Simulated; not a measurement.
# MnO2H2, PBE: a self-consistent calculation at fixed positions

Program: an electronic-structure code (development build), plane waves with its own PAW datasets. The cell matches entry 1548809 of the Crystallography Open Database, at 0.973 times its volume per atom.

## Input

Lengths are in Å, energies in eV and positions fractional. Keys for the starting density, mixing and convergence are left out.

```yaml
crystal:
  lattice:
    - [1.610359, 2.789221, 0.0]
    - [-1.610359, 2.789221, 0.0]
    - [0.0, 0.0, 4.439635]
  atoms:
    - { symbol: Mn, position: [0.0, 0.0, 0.0] }
    - { symbol: O, position: [0.3333, 0.3334, 0.226] }
    - { symbol: O, position: [0.6667, 0.6666, 0.774] }
    - { symbol: H, position: [0.3333, 0.3334, 0.446] }
    - { symbol: H, position: [0.6667, 0.6666, 0.554] }
kpoints:
  mp_grid: { grid: [6, 6, 4], shift: [0.0, 0.0, 0.0] }
magnetization:
  spin_polarized: false
scf:
  occupations: { method: fermi_dirac }
  lower_state_search: "off"
hamiltonian:
  pseudopotentials: { kind: paw }
  xc: pbe
basis:
  ecutwfc: 420
```

## Result

- Free energy: -5064.1377 eV per cell, -1012.8275 eV per atom (its zero depends on the PAW datasets)
- Energy extrapolated to zero smearing: -5064.0367 eV per cell
- Valence electrons: 29
- k-points at the start of the run: 47
- Spin: not polarised

Electrons near each atom are the smooth valence density's integral over a sphere (radii in Å: Mn 1.40, O 0.95, H 0.66). The spheres may overlap, only waves up to 11 Å⁻¹ are summed, and the values aren't ionic charges.

| Atom | Electrons |
|---|---|
| Mn 1 | 14.59 |
| O 2 | 5.83 |
| O 3 | 5.83 |
| H 4 | 1.03 |
| H 5 | 1.03 |

Long-wave Fourier components of the smooth valence density, as its integral over the cell times exp(-iG·r), in electrons:

| h k l | d, Å | Re | Im |
|---|---|---|---|
| 0 0 1 | 4.440 | 12.7 | 0.00 |
| 0 1 0 | 2.789 | 5.26 | 0.00 |
| 1 0 0 | 2.789 | 5.26 | 0.00 |
| 1 1 0 | 2.789 | 5.26 | 0.00 |
| 0 1 1 | 2.362 | 2.09 | 0.00 |
| 0 1 -1 | 2.362 | 15.2 | 0.00 |
| 1 0 1 | 2.362 | 2.09 | 0.00 |
| 1 0 -1 | 2.362 | 15.2 | 0.00 |
| 1 1 1 | 2.362 | 15.2 | 0.00 |
| 1 1 -1 | 2.362 | 2.09 | 0.00 |
| 0 0 2 | 2.220 | 2.17 | 0.00 |
| 0 1 2 | 1.737 | 7.69 | 0.00 |
| 0 1 -2 | 1.737 | 9.37 | 0.00 |
| 1 0 2 | 1.737 | 7.68 | 0.00 |

This state isn't known to be the ground state.
